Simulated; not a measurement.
# RbLuO2H, r2SCAN: a self-consistent calculation at fixed positions

Program: an electronic-structure code (development build), plane waves with its own PAW datasets. The cell is a crystal's, with a point defect. It was generated, and needn't be a real material.

## Input

Lengths are in Å, energies in eV and positions fractional. Keys for the starting density, mixing and convergence are left out.

```yaml
crystal:
  lattice:
    - [3.465379, 0.099472, 0.014258]
    - [-1.646544, 2.877409, 0.03905]
    - [-0.030661, -1.851316, 6.781878]
  atoms:
    - { symbol: Rb, position: [0.018589, 0.009115, 0.008369] }
    - { symbol: Lu, position: [0.50575, 0.977251, 0.501523] }
    - { symbol: O, position: [0.197584, 0.441149, 0.676984] }
    - { symbol: O, position: [0.772113, 0.571258, 0.343168] }
    - { symbol: H, position: [0.710209, 0.70689, 0.247877] }
kpoints:
  mp_grid: { grid: [6, 6, 3], shift: [0.0, 0.0, 0.5] }
magnetization:
  spin_polarized: false
scf:
  occupations: { method: methfessel_paxton, width: 0.1141 }
  lower_state_search: "off"
hamiltonian:
  pseudopotentials: { kind: paw }
  xc: r2scan
basis:
  ecutwfc: 500
```

## Result

- Free energy: -19177.8600 eV per cell, -3835.5720 eV per atom (its zero depends on the PAW datasets)
- Energy extrapolated to zero smearing: -19177.8596 eV per cell
- Valence electrons: 47
- k-points at the start of the run: 56
- Spin: not polarised

Electrons near each atom are the smooth valence density's integral over a sphere (radii in Å: Rb 1.40, Lu 1.40, O 0.95, H 0.66). The spheres may overlap, only waves up to 11 Å⁻¹ are summed, and the values aren't ionic charges.

| Atom | Electrons |
|---|---|
| Rb 1 | 7.57 |
| Lu 2 | 23.14 |
| O 3 | 5.67 |
| O 4 | 5.97 |
| H 5 | 1.14 |

Long-wave Fourier components of the smooth valence density, as the integral over the cell of the density times exp(-iG·r), in electrons:

| h k l | d, Å | Re | Im |
|---|---|---|---|
| 0 0 1 | 6.810 | -21.0 | -0.59 |
| 0 0 2 | 3.405 | 17.6 | -0.37 |
| 1 0 0 | 3.033 | -11.2 | 0.75 |
| 1 0 -1 | 2.911 | 11.9 | -2.26 |
| 0 1 -1 | 2.881 | -12.3 | -2.57 |
| 1 -1 0 | 2.880 | -10.6 | 3.09 |
| 0 1 0 | 2.832 | 12.2 | 3.03 |
| 1 -1 1 | 2.788 | 11.8 | -4.52 |
| 1 0 1 | 2.648 | 25.8 | -0.90 |
| 1 -1 -1 | 2.535 | 24.5 | -1.02 |
| 0 1 -2 | 2.504 | 24.7 | 2.70 |
| 1 0 -2 | 2.422 | -6.43 | 1.02 |
| 0 1 1 | 2.412 | -5.34 | -2.83 |
| 1 -1 2 | 2.357 | -6.23 | 2.49 |

This state isn't known to be the ground state.
